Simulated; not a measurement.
# PbBa3OHg, HSE06: a self-consistent calculation at fixed positions

Program: an electronic-structure code (development build), plane waves with its own PAW datasets. The cell is a crystal's, with a point defect. It was generated, and needn't be a real material.

## Input

Lengths are in Å, energies in eV and positions fractional. Keys for the starting density, mixing and convergence are left out.

```yaml
crystal:
  lattice:
    - [5.480634, -0.065775, -0.03941]
    - [-0.065775, 5.444843, -0.052669]
    - [-0.03941, -0.052669, 5.481314]
  atoms:
    - { symbol: Pb, position: [0.501544, 0.514835, 0.482885] }
    - { symbol: Ba, position: [0.533825, 0.951769, 0.008802] }
    - { symbol: Ba, position: [0.901383, 0.454604, 0.977315] }
    - { symbol: Ba, position: [0.960524, 0.980165, 0.46793] }
    - { symbol: O, position: [0.018231, 0.992166, 0.024182] }
    - { symbol: Hg, position: [0.491784, 0.100198, 0.558851] }
kpoints:
  mp_grid: { grid: [2, 2, 2], shift: [0, 0, 0] }
magnetization:
  spin_polarized: false
scf:
  occupations: { method: fermi_dirac }
hamiltonian:
  pseudopotentials: { kind: paw }
  xc: hse06
basis:
  ecutwfc: 420
```

## Result

The hybrid ran on the mesh above. Its free energy and density were then corrected to a 4×4×4 mesh, by adding the change that a PBE run showed between the two meshes.

- Free energy: -44156.0680 eV per cell, -7359.3447 eV per atom (its zero depends on the PAW datasets)
- Valence electrons: 70
- k-points at the start of the run: 8
- Spin: not polarised

Electrons near each atom are the smooth valence density's integral over a sphere (radii in Å: Pb 1.40, Ba 1.40, O 0.95, Hg 1.40). The spheres may overlap, only waves up to 11 Å⁻¹ are summed, and the values aren't ionic charges.

| Atom | Electrons |
|---|---|
| Pb 1 | 12.42 |
| Ba 2 | 7.58 |
| Ba 3 | 7.42 |
| Ba 4 | 7.56 |
| O 5 | 5.63 |
| Hg 6 | 19.24 |

Long-wave Fourier components of the smooth valence density, as its integral over the cell times exp(-iG·r), in electrons:

| h k l | d, Å | Re | Im |
|---|---|---|---|
| 0 0 1 | 5.480 | -14.9 | 3.31 |
| 1 0 0 | 5.479 | -17.5 | 5.76 |
| 0 1 0 | 5.443 | 15.0 | -7.72 |
| 1 -1 0 | 3.909 | -1.06 | -7.97 |
| 1 0 -1 | 3.904 | 22.8 | 8.07 |
| 0 1 -1 | 3.900 | -5.29 | 4.37 |
| 1 0 1 | 3.846 | 22.8 | -2.56 |
| 0 1 1 | 3.825 | 2.20 | 9.56 |
| 1 1 0 | 3.815 | -1.21 | 4.21 |
| 1 -1 1 | 3.188 | -0.88 | 0.06 |
| 1 -1 -1 | 3.177 | -7.44 | 12.7 |
| 1 1 -1 | 3.167 | -0.34 | -4.38 |
| 1 1 1 | 3.097 | -4.08 | -16.6 |
| 0 0 2 | 2.740 | 27.2 | -6.04 |

This state isn't known to be the ground state.
